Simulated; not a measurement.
# TeRb2Cl6, a composed functional: a self-consistent calculation at fixed positions

Program: an electronic-structure code (development build), plane waves with its own PAW datasets. The cell is strained, with displaced atoms. It was generated, and needn't be a real material.

## Input

Lengths are in Å, energies in eV and positions fractional. Keys for the starting density, mixing and convergence are left out.

```yaml
crystal:
  lattice:
    - [0.118956, 5.085203, 4.937501]
    - [4.885497, 0.160187, 4.89627]
    - [4.96318, 5.121655, 0.082504]
  atoms:
    - { symbol: Te, position: [0.005289, 0.005985, 0.008811] }
    - { symbol: Rb, position: [0.28237, 0.242281, 0.233284] }
    - { symbol: Rb, position: [0.745446, 0.755305, 0.733215] }
    - { symbol: Cl, position: [0.780588, 0.263538, 0.266076] }
    - { symbol: Cl, position: [0.218837, 0.72837, 0.275022] }
    - { symbol: Cl, position: [0.256865, 0.73121, 0.723914] }
    - { symbol: Cl, position: [0.765572, 0.200714, 0.763059] }
    - { symbol: Cl, position: [0.234825, 0.252677, 0.764179] }
    - { symbol: Cl, position: [0.760489, 0.725455, 0.26267] }
kpoints:
  mp_grid: { grid: [3, 3, 3], shift: [0.0, 0.0, 0.0] }
magnetization:
  spin_polarized: false
scf:
  occupations: { method: tetrahedron }
  lower_state_search: "off"
hamiltonian:
  pseudopotentials: { kind: paw }
  xc: { exchange: r2scan, correlation: pbe }
basis:
  ecutwfc: 500
```

## Result

- Free energy: -20063.7377 eV per cell, -2229.3042 eV per atom (its zero depends on the PAW datasets)
- Valence electrons: 76
- k-points at the start of the run: 14
- Spin: not polarised

Electrons near each atom are the smooth valence density's integral over a sphere (radii in Å: Te 1.40, Rb 1.40, Cl 1.28). The spheres may overlap, only waves up to 11 Å⁻¹ are summed, and the values aren't ionic charges.

| Atom | Electrons |
|---|---|
| Te 1 | 13.95 |
| Rb 2 | 7.47 |
| Rb 3 | 7.47 |
| Cl 4 | 6.24 |
| Cl 5 | 6.30 |
| Cl 6 | 6.21 |
| Cl 7 | 6.28 |
| Cl 8 | 6.33 |
| Cl 9 | 6.26 |

Long-wave Fourier components of the smooth valence density, as the integral over the cell of the density times exp(-iG·r), in electrons:

| h k l | d, Å | Re | Im |
|---|---|---|---|
| 1 1 1 | 5.818 | 10.7 | -1.12 |
| 0 0 1 | 5.691 | 11.2 | -0.74 |
| 1 0 0 | 5.635 | 15.0 | -0.25 |
| 0 1 0 | 5.575 | 12.4 | -0.18 |
| 1 0 1 | 5.019 | 10.4 | -2.27 |
| 1 1 0 | 4.874 | 9.95 | 1.09 |
| 0 1 1 | 4.862 | 10.6 | -2.16 |
| 1 1 2 | 3.563 | 12.2 | -1.30 |
| 2 1 1 | 3.541 | 11.0 | -5.55 |
| 1 2 1 | 3.456 | 11.5 | 1.53 |
| 0 1 -1 | 3.454 | 12.1 | -5.01 |
| 1 0 -1 | 3.429 | 11.2 | 0.17 |
| 1 -1 0 | 3.425 | 11.7 | 1.21 |
| 2 1 2 | 3.067 | 3.52 | -1.67 |

This state isn't known to be the ground state.
